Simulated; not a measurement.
# Br6Dy2, r2SCAN: a self-consistent calculation at fixed positions

Program: an electronic-structure code (development build), plane waves with its own PAW datasets. The cell is a known structure type with other elements put in, then strained and with its atoms displaced. It was generated, and needn't be a real material.

## Input

Lengths are in Å, energies in eV and positions fractional. Keys for the starting density, mixing and convergence are left out.

```yaml
crystal:
  lattice:
    - [3.699378, 6.393066, -0.123404]
    - [3.710895, -6.399741, 0.076762]
    - [2.511925, 0.098565, -6.458687]
  atoms:
    - { symbol: Br, position: [0.21934, 0.195253, 0.796055] }
    - { symbol: Br, position: [0.802161, 0.795361, 0.233713] }
    - { symbol: Dy, position: [0.172816, 0.84306, 0.026486] }
    - { symbol: Dy, position: [0.809814, 0.171987, 0.028165] }
    - { symbol: Br, position: [0.409063, 0.031291, 0.224961] }
    - { symbol: Br, position: [0.95608, 0.602978, 0.766133] }
    - { symbol: Br, position: [0.585106, 0.951255, 0.754916] }
    - { symbol: Br, position: [0.067562, 0.406054, 0.23781] }
kpoints:
  mp_grid: { grid: [3, 3, 3], shift: [0.0, 0.5, 0.0] }
magnetization:
  spin_polarized: false
scf:
  occupations: { method: fermi_dirac }
  lower_state_search: standard
hamiltonian:
  pseudopotentials: { kind: paw }
  xc: r2scan
basis:
  ecutwfc: 500
```

## Result

- Free energy: -37999.0854 eV per cell, -4749.8857 eV per atom (its zero depends on the PAW datasets)
- Energy extrapolated to zero smearing: -37998.8288 eV per cell
- Valence electrons: 82
- k-points at the start of the run: 14
- Spin: not polarised

Electrons near each atom are the smooth valence density's integral over a sphere (radii in Å: Br 1.40, Dy 1.40). The spheres may overlap, only waves up to 11 Å⁻¹ are summed, and the values aren't ionic charges.

| Atom | Electrons |
|---|---|
| Br 1 | 6.14 |
| Br 2 | 6.16 |
| Dy 3 | 17.88 |
| Dy 4 | 17.73 |
| Br 5 | 6.32 |
| Br 6 | 6.09 |
| Br 7 | 6.09 |
| Br 8 | 6.13 |

Long-wave Fourier components of the smooth valence density, as its integral over the cell times exp(-iG·r), in electrons:

| h k l | d, Å | Re | Im |
|---|---|---|---|
| 0 0 1 | 6.440 | 38.8 | -5.95 |
| 1 -1 0 | 6.394 | -22.6 | -2.53 |
| 0 1 0 | 6.098 | 22.7 | 0.18 |
| 1 0 0 | 6.032 | 18.2 | -0.40 |
| 1 0 1 | 5.406 | 15.3 | -3.76 |
| 0 1 1 | 5.334 | 18.3 | -4.14 |
| 1 -1 1 | 4.610 | -15.3 | 0.08 |
| 1 -1 -1 | 4.468 | -17.9 | -5.12 |
| 0 1 -1 | 3.868 | 14.9 | 0.93 |
| 1 0 -1 | 3.808 | 11.4 | 2.13 |
| 1 1 1 | 3.647 | 24.8 | -5.09 |
| 1 -2 0 | 3.646 | -29.0 | -4.27 |
| 2 -1 0 | 3.604 | -26.0 | -4.38 |
| 2 -1 1 | 3.487 | -6.05 | -2.05 |

This state isn't known to be the ground state.
